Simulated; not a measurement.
# O6TaYSr2, r2SCAN: a self-consistent calculation at fixed positions

Program: an electronic-structure code (development build), plane waves with its own PAW datasets. The cell is a known structure type with other elements put in, at an estimated volume. It was generated, and needn't be a real material.

## Input

Lengths are in Å, energies in eV and positions fractional. Keys for the starting density, mixing and convergence are left out.

```yaml
crystal:
  lattice:
    - [0.0, 5.764559, 0.0]
    - [5.764559, 0.0, 0.0]
    - [2.882279, 2.882279, -4.088213]
  atoms:
    - { symbol: O, position: [0.278, 0.242, 0.0] }
    - { symbol: O, position: [0.242, 0.722, 0.0] }
    - { symbol: O, position: [0.722, 0.758, 0.0] }
    - { symbol: O, position: [0.758, 0.278, 0.0] }
    - { symbol: Ta, position: [0.5, 0.5, 0.0] }
    - { symbol: O, position: [0.269, 0.269, 0.462] }
    - { symbol: O, position: [0.731, 0.731, 0.538] }
    - { symbol: "Y", position: [0.0, 0.0, 0.0] }
    - { symbol: Sr, position: [0.75, 0.25, 0.5] }
    - { symbol: Sr, position: [0.25, 0.75, 0.5] }
kpoints:
  mp_grid: { grid: [4, 4, 5], shift: [0.0, 0.0, 0.0] }
magnetization:
  spin_polarized: false
scf:
  occupations: { method: fermi_dirac, width: 0.0708 }
  lower_state_search: "off"
hamiltonian:
  pseudopotentials: { kind: paw }
  xc: r2scan
basis:
  ecutwfc: 500
```

## Result

- Free energy: -24343.8895 eV per cell, -2434.3890 eV per atom (its zero depends on the PAW datasets)
- Energy extrapolated to zero smearing: -24343.8895 eV per cell
- Valence electrons: 80
- k-points at the start of the run: 42
- Spin: not polarised

Electrons near each atom are the smooth valence density's integral over a sphere (radii in Å: O 0.95, Ta 1.40, Y 1.40, Sr 1.40). The spheres may overlap, only waves up to 11 Å⁻¹ are summed, and the values aren't ionic charges.

| Atom | Electrons |
|---|---|
| O 1 | 5.82 |
| O 2 | 5.82 |
| O 3 | 5.82 |
| O 4 | 5.82 |
| Ta 5 | 12.39 |
| O 6 | 5.84 |
| O 7 | 5.84 |
| Y 8 | 9.47 |
| Sr 9 | 7.97 |
| Sr 10 | 7.97 |

Long-wave Fourier components of the smooth valence density, as the integral over the cell of the density times exp(-iG·r), in electrons:

| h k l | d, Å | Re | Im |
|---|---|---|---|
| 0 1 0 | 4.711 | -4.22 | 0.00 |
| 0 1 1 | 4.711 | -4.22 | 0.00 |
| 1 0 0 | 4.711 | -4.22 | 0.00 |
| 1 0 1 | 4.711 | -4.22 | 0.00 |
| 0 0 1 | 4.088 | 14.1 | 0.00 |
| 1 1 1 | 4.076 | 13.5 | 0.00 |
| 1 -1 0 | 4.076 | 13.5 | 0.00 |
| 1 1 0 | 2.886 | 11.2 | 0.00 |
| 1 -1 -1 | 2.886 | 11.2 | 0.00 |
| 1 1 2 | 2.886 | 11.2 | 0.00 |
| 1 -1 1 | 2.886 | 11.2 | 0.00 |
| 0 2 1 | 2.882 | 11.7 | 0.00 |
| 2 0 1 | 2.882 | 11.7 | 0.00 |
| 0 1 2 | 2.464 | 0.96 | 0.00 |

This state isn't known to be the ground state.
